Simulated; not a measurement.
# Be, r2SCAN: a self-consistent calculation at fixed positions

Program: an electronic-structure code (development build), plane waves with its own PAW datasets. The system is an isolated atom, molecule or cluster in a periodic box.

## Input

Lengths are in Å, energies in eV and positions fractional. Keys for the starting density, mixing and convergence are left out.

```yaml
crystal:
  lattice:
    - [8.721464, 0.0, 0.0]
    - [0.0, 11.525733, 0.0]
    - [0.0, 0.0, 9.109639]
  atoms:
    - { symbol: Be, position: [0.124971, 0.189735, 0.915664] }
kpoints:
  mp_grid: { grid: [1, 1, 1], shift: [0.0, 0.0, 0.0] }
magnetization:
  spin_polarized: false
scf:
  occupations: { method: fermi_dirac, width: 0.0321 }
  lower_state_search: "off"
hamiltonian:
  pseudopotentials: { kind: paw }
  xc: r2scan
basis:
  ecutwfc: 500
```

## Result

- Free energy: -89.5426 eV per cell, -89.5426 eV per atom (its zero depends on the PAW datasets)
- Energy extrapolated to zero smearing: -89.5426 eV per cell
- Valence electrons: 2
- k-points at the start of the run: 1
- Spin: not polarised

Electrons near each atom are the smooth valence density's integral over a sphere (radii in Å: Be 1.31). The spheres may overlap, only waves up to 11 Å⁻¹ are summed, and the values aren't ionic charges.

| Atom | Electrons |
|---|---|
| Be 1 | 1.02 |

Long-wave Fourier components of the smooth valence density, as its integral over the cell times exp(-iG·r), in electrons:

| h k l | d, Å | Re | Im |
|---|---|---|---|
| 0 1 0 | 11.526 | 0.66 | -1.66 |
| 0 0 1 | 9.110 | 1.44 | 0.84 |
| 1 0 0 | 8.722 | 1.16 | -1.16 |
| 0 1 1 | 7.147 | 1.18 | -0.92 |
| 0 1 -1 | 7.147 | -0.23 | -1.48 |
| 1 1 0 | 6.955 | -0.58 | -1.35 |
| 1 -1 0 | 6.955 | 1.35 | 0.58 |
| 1 0 1 | 6.300 | 1.33 | -0.35 |
| 1 0 -1 | 6.300 | 0.35 | -1.33 |
| 0 2 0 | 5.763 | -0.93 | -0.88 |
| 1 1 1 | 5.528 | 0.15 | -1.22 |
| 1 1 -1 | 5.528 | -0.99 | -0.73 |
| 1 -1 1 | 5.528 | 0.73 | 0.99 |
| 1 -1 -1 | 5.528 | 1.22 | -0.15 |

This state isn't known to be the ground state.
